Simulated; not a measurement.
# Li2Cu4O8, PBE +U: a self-consistent calculation at fixed positions

Program: an electronic-structure code (development build), plane waves with its own PAW datasets. The cell is a known structure type with other elements put in, at an estimated volume. It was generated, and needn't be a real material.

## Input

Lengths are in Å, energies in eV and positions fractional. Keys for the starting density, mixing and convergence are left out.

```yaml
crystal:
  lattice:
    - [0.0, 4.05794957, 4.05794957]
    - [4.05794957, 0.0, 4.05794957]
    - [4.05794957, 4.05794957, 0.0]
  atoms:
    - { symbol: Li, position: [0.0, 0.0, 0.0] }
    - { symbol: Li, position: [0.25, 0.25, 0.25] }
    - { symbol: Cu, position: [0.625, 0.625, 0.625] }
    - { symbol: Cu, position: [0.125, 0.625, 0.625] }
    - { symbol: Cu, position: [0.625, 0.625, 0.125] }
    - { symbol: Cu, position: [0.625, 0.125, 0.625] }
    - { symbol: O, position: [0.387, 0.387, 0.387] }
    - { symbol: O, position: [0.411, 0.863, 0.863] }
    - { symbol: O, position: [0.387, 0.387, 0.839] }
    - { symbol: O, position: [0.863, 0.411, 0.863] }
    - { symbol: O, position: [0.839, 0.387, 0.387] }
    - { symbol: O, position: [0.863, 0.863, 0.863] }
    - { symbol: O, position: [0.387, 0.839, 0.387] }
    - { symbol: O, position: [0.863, 0.863, 0.411] }
kpoints:
  mp_grid: { grid: [4, 4, 4], shift: [0.0, 0.0, 0.0] }
magnetization:
  spin_polarized: true
scf:
  occupations: { method: fermi_dirac }
hamiltonian:
  pseudopotentials: { kind: paw }
  xc: pbe
  hubbard:
    projectors: all-electron-ortho-atomic
    sites: [{ species: Cu, l: d, u_eff: 4.12 }]
basis:
  ecutwfc: 420
```

## Result

- Free energy: -31434.0054 eV per cell, -2245.2861 eV per atom (its zero depends on the PAW datasets)
- Energy extrapolated to zero smearing: -31433.9087 eV per cell
- Valence electrons: 130
- k-points at the start of the run: 8
- Spin: collinear
- Total spin moment of the cell: about 6.0 μB

Electrons near each atom are the smooth valence density's integral over a sphere (radii in Å: Li 1.40, Cu 1.40, O 0.95). The spheres may overlap, only waves up to 11 Å⁻¹ are summed, and the values aren't ionic charges. The spin moments are the program's own, from other spheres that don't overlap.

| Atom | Electrons | Spin moment, μB |
|---|---|---|
| Li 1 | 3.74 | 0.01 |
| Li 2 | 3.74 | 0.01 |
| Cu 3 | 19.61 | 0.71 |
| Cu 4 | 19.61 | 0.71 |
| Cu 5 | 19.61 | 0.71 |
| Cu 6 | 19.61 | 0.71 |
| O 7 | 5.61 | 0.34 |
| O 8 | 5.61 | 0.34 |
| O 9 | 5.61 | 0.34 |
| O 10 | 5.61 | 0.34 |
| O 11 | 5.61 | 0.34 |
| O 12 | 5.61 | 0.34 |
| O 13 | 5.61 | 0.34 |
| O 14 | 5.61 | 0.34 |

Long-wave Fourier components of the smooth valence density, as its integral over the cell times exp(-iG·r), in electrons:

| h k l | d, Å | Re | Im |
|---|---|---|---|
| 0 0 1 | 4.686 | -24.6 | 24.6 |
| 0 1 0 | 4.686 | -24.6 | 24.6 |
| 1 0 0 | 4.686 | -24.6 | 24.6 |
| 1 1 1 | 4.686 | -24.6 | -24.6 |
| 0 1 -1 | 2.869 | 4.50 | 0.00 |
| 1 0 -1 | 2.869 | 4.50 | 0.00 |
| 1 1 2 | 2.869 | 4.50 | 0.00 |
| 1 2 1 | 2.869 | 4.50 | 0.00 |
| 1 -1 0 | 2.869 | 4.50 | 0.00 |
| 2 1 1 | 2.869 | 4.50 | 0.00 |
| 0 1 2 | 2.447 | 19.2 | 19.2 |
| 0 2 1 | 2.447 | 19.2 | 19.2 |
| 1 0 2 | 2.447 | 19.2 | 19.2 |
| 1 1 -1 | 2.447 | 19.2 | -19.2 |

This state isn't known to be the ground state.
